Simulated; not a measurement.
# TiSi2V2, PBE: a self-consistent calculation at fixed positions

Program: an electronic-structure code (development build), plane waves with its own PAW datasets. The cell is a known structure type with other elements put in, at an estimated volume. It was generated, and needn't be a real material.

## Input

Lengths are in Å, energies in eV and positions fractional. Keys for the starting density, mixing and convergence are left out.

```yaml
crystal:
  lattice:
    - [0.0, 3.80627291, 0.0]
    - [3.80627291, 0.0, 0.0]
    - [1.90313646, 1.90313646, -4.91262908]
  atoms:
    - { symbol: Ti, position: [0.0, 0.0, 0.0], spin: 1, spin_axis: [0.15113, -0.70432, -0.6936] }
    - { symbol: Si, position: [0.38, 0.38, 0.24] }
    - { symbol: Si, position: [0.62, 0.62, 0.76] }
    - { symbol: V, position: [0.75, 0.25, 0.5], spin: 2, spin_axis: [0.14615, -0.12717, -0.98105] }
    - { symbol: V, position: [0.25, 0.75, 0.5], spin: 2, spin_axis: [-0.70793, -0.00373, 0.70627] }
kpoints:
  mp_grid: { grid: [5, 5, 4], shift: [0.0, 0.0, 0.5] }
magnetization:
  noncollinear: true
  spin_orbit: false
scf:
  occupations: { method: fermi_dirac }
hamiltonian:
  pseudopotentials: { kind: paw }
  xc: pbe
basis:
  ecutwfc: 420
```

## Result

- Free energy: -9597.0335 eV per cell, -1919.4067 eV per atom (its zero depends on the PAW datasets)
- Energy extrapolated to zero smearing: -9596.9838 eV per cell
- Valence electrons: 46
- k-points at the start of the run: 50
- Spin: spinor wavefunctions, with every site's spin moment under 0.01 μB

Electrons near each atom are the smooth valence density's integral over a sphere (radii in Å: Ti 1.40, Si 1.40, V 1.40). The spheres may overlap, only waves up to 11 Å⁻¹ are summed, and the values aren't ionic charges.

| Atom | Electrons |
|---|---|
| Ti 1 | 10.64 |
| Si 2 | 4.13 |
| Si 3 | 4.13 |
| V 4 | 12.85 |
| V 5 | 12.85 |

Long-wave Fourier components of the smooth valence density, as its integral over the cell times exp(-iG·r), in electrons:

| h k l | d, Å | Re | Im |
|---|---|---|---|
| 0 0 1 | 4.913 | -11.8 | 0.00 |
| 0 1 0 | 3.549 | 5.79 | 0.00 |
| 0 1 1 | 3.549 | 5.79 | 0.00 |
| 1 0 0 | 3.549 | 5.79 | 0.00 |
| 1 0 1 | 3.549 | 5.79 | 0.00 |
| 1 1 1 | 2.691 | -7.18 | 0.00 |
| 1 -1 0 | 2.691 | -7.18 | 0.00 |
| 0 1 2 | 2.483 | 6.86 | 0.00 |
| 1 0 2 | 2.483 | 6.86 | 0.00 |
| 0 1 -1 | 2.483 | 6.86 | 0.00 |
| 1 0 -1 | 2.483 | 6.86 | 0.00 |
| 0 0 2 | 2.456 | 19.0 | 0.00 |
| 1 -1 1 | 2.360 | 19.4 | 0.00 |
| 1 -1 -1 | 2.360 | 19.4 | 0.00 |

This state isn't known to be the ground state.
